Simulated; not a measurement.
# In4As4Ca2, PBE: a self-consistent calculation at fixed positions

Program: an electronic-structure code (development build), plane waves with its own PAW datasets. The cell is a slab in vacuum. It was generated, and needn't be a real material.

## Input

Lengths are in Å, energies in eV and positions fractional. Keys for the starting density, mixing and convergence are left out.

```yaml
crystal:
  lattice:
    - [4.169341, 0.0, 0.0]
    - [0.25947, 17.506572, 0.0]
    - [0.0, 0.0, 16.92169838]
  atoms:
    - { symbol: In, position: [0.267371, 0.175793, 0.54547283] }
    - { symbol: In, position: [0.279871, 0.665177, 0.42711192] }
    - { symbol: In, position: [0.203209, 0.320749, 0.5604753] }
    - { symbol: In, position: [0.30572, 0.847647, 0.42517326] }
    - { symbol: As, position: [0.163763, 0.608109, 0.58204477] }
    - { symbol: As, position: [0.232996, 0.089525, 0.41795523] }
    - { symbol: As, position: [0.25964, 0.876031, 0.56961853] }
    - { symbol: As, position: [0.267052, 0.397081, 0.42148251] }
    - { symbol: Ca, position: [0.824793, 0.990975, 0.48997976] }
    - { symbol: Ca, position: [0.71985, 0.494486, 0.47554755] }
kpoints:
  mp_grid: { grid: [4, 1, 1], shift: [0.0, 0.0, 0.0] }
magnetization:
  spin_polarized: false
scf:
  occupations: { method: fermi_dirac }
hamiltonian:
  pseudopotentials: { kind: paw }
  xc: pbe
basis:
  ecutwfc: 420
efield:
  axis: 3
  dipole_correction: true
```

## Result

- Free energy: -45445.0926 eV per cell, -4544.5093 eV per atom (its zero depends on the PAW datasets)
- Energy extrapolated to zero smearing: -45444.9088 eV per cell
- Valence electrons: 132
- k-points at the start of the run: 3
- Spin: not polarised

Electrons near each atom are the smooth valence density's integral over a sphere (radii in Å: In 1.40, As 1.40, Ca 1.40). The spheres may overlap, only waves up to 11 Å⁻¹ are summed, and the values aren't ionic charges.

| Atom | Electrons |
|---|---|
| In 1 | 11.43 |
| In 2 | 11.28 |
| In 3 | 11.41 |
| In 4 | 11.41 |
| As 5 | 13.63 |
| As 6 | 13.84 |
| As 7 | 13.82 |
| As 8 | 13.86 |
| Ca 9 | 8.42 |
| Ca 10 | 8.40 |

Long-wave Fourier components of the smooth valence density, as the integral over the cell of the density times exp(-iG·r), in electrons:

| h k l | d, Å | Re | Im |
|---|---|---|---|
| 0 1 0 | 17.507 | 0.82 | 1.63 |
| 0 0 1 | 16.922 | -118 | -5.93 |
| 0 1 1 | 12.167 | -1.64 | -2.38 |
| 0 1 -1 | 12.167 | -0.76 | 1.29 |
| 0 2 0 | 8.753 | 6.54 | 3.36 |
| 0 0 2 | 8.461 | 81.9 | 9.26 |
| 0 2 1 | 7.775 | -5.68 | -8.87 |
| 0 2 -1 | 7.775 | -7.44 | 2.17 |
| 0 1 2 | 7.618 | 2.31 | 0.23 |
| 0 1 -2 | 7.618 | 2.00 | -4.53 |
| 0 2 2 | 6.083 | 5.35 | 13.3 |
| 0 2 -2 | 6.083 | 7.86 | -6.86 |
| 0 3 0 | 5.835 | 0.17 | 3.97 |
| 0 0 3 | 5.641 | -36.0 | -8.82 |

This state isn't known to be the ground state.
